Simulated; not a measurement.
# TiS2Li, RPBE: a self-consistent calculation at fixed positions

Program: an electronic-structure code (development build), plane waves with its own PAW datasets. The cell matches entry 1529788 of the Crystallography Open Database, at 0.993 times its volume per atom.

## Input

Lengths are in Å, energies in eV and positions fractional. Keys for the starting density, mixing and convergence are left out.

```yaml
crystal:
  lattice:
    - [1.725275, 2.988262, 0.0]
    - [-1.725275, 2.988262, 0.0]
    - [0.0, 0.0, 6.172783]
  atoms:
    - { symbol: Ti, position: [0.0, 0.0, 0.0] }
    - { symbol: S, position: [0.33333, 0.33334, 0.238] }
    - { symbol: S, position: [0.66667, 0.66666, 0.762] }
    - { symbol: Li, position: [0.0, 0.0, 0.5] }
kpoints:
  mp_grid: { grid: [6, 6, 3], shift: [0.0, 0.0, 0.5] }
magnetization:
  spin_polarized: false
scf:
  occupations: { method: fermi_dirac, width: 0.0723 }
  lower_state_search: "off"
hamiltonian:
  pseudopotentials: { kind: paw }
  xc: rpbe
basis:
  ecutwfc: 420
```

## Result

- Free energy: -4526.1530 eV per cell, -1131.5383 eV per atom (its zero depends on the PAW datasets)
- Energy extrapolated to zero smearing: -4526.1284 eV per cell
- Valence electrons: 27
- k-points at the start of the run: 17
- Spin: not polarised

Electrons near each atom are the smooth valence density's integral over a sphere (radii in Å: Ti 1.40, S 1.32, Li 1.40). The spheres may overlap, only waves up to 11 Å⁻¹ are summed, and the values aren't ionic charges.

| Atom | Electrons |
|---|---|
| Ti 1 | 11.00 |
| S 2 | 5.48 |
| S 3 | 5.48 |
| Li 4 | 2.82 |

Long-wave Fourier components of the smooth valence density, as its integral over the cell times exp(-iG·r), in electrons:

| h k l | d, Å | Re | Im |
|---|---|---|---|
| 0 0 1 | 6.173 | 8.59 | 0.00 |
| 0 0 2 | 3.086 | 3.69 | 0.00 |
| 0 1 0 | 2.988 | 6.45 | 0.00 |
| 1 1 0 | 2.988 | 6.45 | 0.00 |
| 1 0 0 | 2.988 | 6.45 | 0.00 |
| 0 1 1 | 2.690 | 1.00 | 0.00 |
| 0 1 -1 | 2.690 | 8.42 | 0.00 |
| 1 1 1 | 2.690 | 8.42 | 0.00 |
| 1 1 -1 | 2.690 | 1.00 | 0.00 |
| 1 0 1 | 2.690 | 1.00 | 0.00 |
| 1 0 -1 | 2.690 | 8.42 | 0.00 |
| 0 1 2 | 2.147 | 7.53 | 0.00 |
| 0 1 -2 | 2.147 | 8.15 | 0.00 |
| 1 0 2 | 2.147 | 7.53 | 0.00 |

This state isn't known to be the ground state.
